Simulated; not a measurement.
# Cd2BaP2, r2SCAN with spin-orbit coupling: a self-consistent calculation at fixed positions

Program: an electronic-structure code (development build), plane waves with its own PAW datasets. The cell is a known structure type with other elements put in, at an estimated volume. It was generated, and needn't be a real material.

## Input

Lengths are in Å, energies in eV and positions fractional. Keys for the starting density, mixing and convergence are left out.

```yaml
crystal:
  lattice:
    - [0.0, 4.210127, 0.0]
    - [4.210127, 0.0, 0.0]
    - [2.105064, 2.105064, -6.820625]
  atoms:
    - { symbol: Cd, position: [0.75, 0.25, 0.5] }
    - { symbol: Cd, position: [0.25, 0.75, 0.5] }
    - { symbol: Ba, position: [0.0, 0.0, 0.0] }
    - { symbol: P, position: [0.3456, 0.3456, 0.3088] }
    - { symbol: P, position: [0.6544, 0.6544, 0.6912] }
kpoints:
  mp_grid: { grid: [5, 5, 3], shift: [0.0, 0.0, 0.5] }
magnetization:
  noncollinear: true
  spin_orbit: true
scf:
  occupations: { method: fermi_dirac }
hamiltonian:
  pseudopotentials: { kind: paw_fr }
  xc: r2scan
basis:
  ecutwfc: 500
```

## Result

- Free energy: -23991.1737 eV per cell, -4798.2347 eV per atom (its zero depends on the PAW datasets)
- Energy extrapolated to zero smearing: -23991.1699 eV per cell
- Valence electrons: 60
- k-points at the start of the run: 24
- Spin: spinor wavefunctions, with every site's spin moment under 0.01 μB

Electrons near each atom are the smooth valence density's integral over a sphere (radii in Å: Cd 1.40, Ba 1.40, P 1.39). The spheres may overlap, only waves up to 11 Å⁻¹ are summed, and the values aren't ionic charges.

| Atom | Electrons |
|---|---|
| Cd 1 | 19.09 |
| Cd 2 | 19.09 |
| Ba 3 | 7.29 |
| P 4 | 4.77 |
| P 5 | 4.77 |

Long-wave Fourier components of the smooth valence density, as the integral over the cell of the density times exp(-iG·r), in electrons:

| h k l | d, Å | Re | Im |
|---|---|---|---|
| 0 0 1 | 6.821 | -31.9 | 0.00 |
| 0 1 0 | 4.023 | 1.67 | 0.00 |
| 0 1 1 | 4.023 | 1.67 | 0.00 |
| 1 0 0 | 4.023 | 1.67 | 0.00 |
| 1 0 1 | 4.023 | 1.67 | 0.00 |
| 0 0 2 | 3.410 | 29.7 | 0.00 |
| 0 1 2 | 3.089 | 7.37 | 0.00 |
| 0 1 -1 | 3.089 | 7.37 | 0.00 |
| 1 0 2 | 3.089 | 7.37 | 0.00 |
| 1 0 -1 | 3.089 | 7.37 | 0.00 |
| 1 1 1 | 2.977 | -19.8 | 0.00 |
| 1 -1 0 | 2.977 | -19.8 | 0.00 |
| 1 1 0 | 2.728 | 27.0 | 0.00 |
| 1 1 2 | 2.728 | 27.0 | 0.00 |

This state isn't known to be the ground state.
